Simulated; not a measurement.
# O4Ag2Ga2, r2SCAN: a self-consistent calculation at fixed positions

Program: an electronic-structure code (development build), plane waves with its own PAW datasets. The cell is strained, with displaced atoms. It was generated, and needn't be a real material.

## Input

Lengths are in Å, energies in eV and positions fractional. Keys for the starting density, mixing and convergence are left out.

```yaml
crystal:
  lattice:
    - [2.975016, 0.000831, -0.000884]
    - [-1.486788, 2.574458, -0.002441]
    - [-0.00361, -0.01359, 12.192036]
  atoms:
    - { symbol: O, position: [0.345919, 0.665792, 0.07498] }
    - { symbol: O, position: [0.675641, 0.369654, 0.590089] }
    - { symbol: O, position: [0.350117, 0.667354, 0.422414] }
    - { symbol: O, position: [0.644468, 0.302343, 0.913751] }
    - { symbol: Ag, position: [0.318782, 0.688086, 0.254761] }
    - { symbol: Ag, position: [0.696818, 0.374228, 0.755511] }
    - { symbol: Ga, position: [0.988807, 0.973946, 0.001115] }
    - { symbol: Ga, position: [0.957895, 0.990796, 0.501599] }
kpoints:
  mp_grid: { grid: [7, 7, 2], shift: [0.0, 0.0, 0.0] }
magnetization:
  spin_polarized: false
scf:
  occupations: { method: fermi_dirac }
  lower_state_search: "off"
hamiltonian:
  pseudopotentials: { kind: paw }
  xc: r2scan
basis:
  ecutwfc: 500
```

## Result

- Free energy: -25063.1568 eV per cell, -3132.8946 eV per atom (its zero depends on the PAW datasets)
- Energy extrapolated to zero smearing: -25063.1531 eV per cell
- Valence electrons: 88
- k-points at the start of the run: 50
- Spin: not polarised

Electrons near each atom are the smooth valence density's integral over a sphere (radii in Å: O 0.95, Ag 1.40, Ga 1.40). The spheres may overlap, only waves up to 11 Å⁻¹ are summed, and the values aren't ionic charges.

| Atom | Electrons |
|---|---|
| O 1 | 5.80 |
| O 2 | 5.78 |
| O 3 | 5.82 |
| O 4 | 5.82 |
| Ag 5 | 18.10 |
| Ag 6 | 18.37 |
| Ga 7 | 12.99 |
| Ga 8 | 12.93 |

Long-wave Fourier components of the smooth valence density, as the integral over the cell of the density times exp(-iG·r), in electrons:

| h k l | d, Å | Re | Im |
|---|---|---|---|
| 0 0 1 | 12.192 | 0.21 | 0.85 |
| 0 0 2 | 6.096 | 0.70 | 1.77 |
| 0 0 3 | 4.064 | 0.42 | 0.17 |
| 0 0 4 | 3.048 | 35.1 | -3.77 |
| 1 0 0 | 2.577 | -1.04 | 3.32 |
| 1 -1 0 | 2.575 | -3.10 | -0.72 |
| 0 1 0 | 2.575 | -3.71 | 4.46 |
| 1 0 -1 | 2.522 | 26.4 | -2.23 |
| 0 1 -1 | 2.520 | -23.6 | 3.30 |
| 1 0 1 | 2.520 | -26.9 | -0.36 |
| 1 -1 1 | 2.520 | 24.2 | -0.38 |
| 1 -1 -1 | 2.519 | -25.3 | -5.05 |
| 0 1 1 | 2.518 | 25.3 | -4.24 |
| 0 0 5 | 2.438 | 0.64 | -2.27 |

This state isn't known to be the ground state.
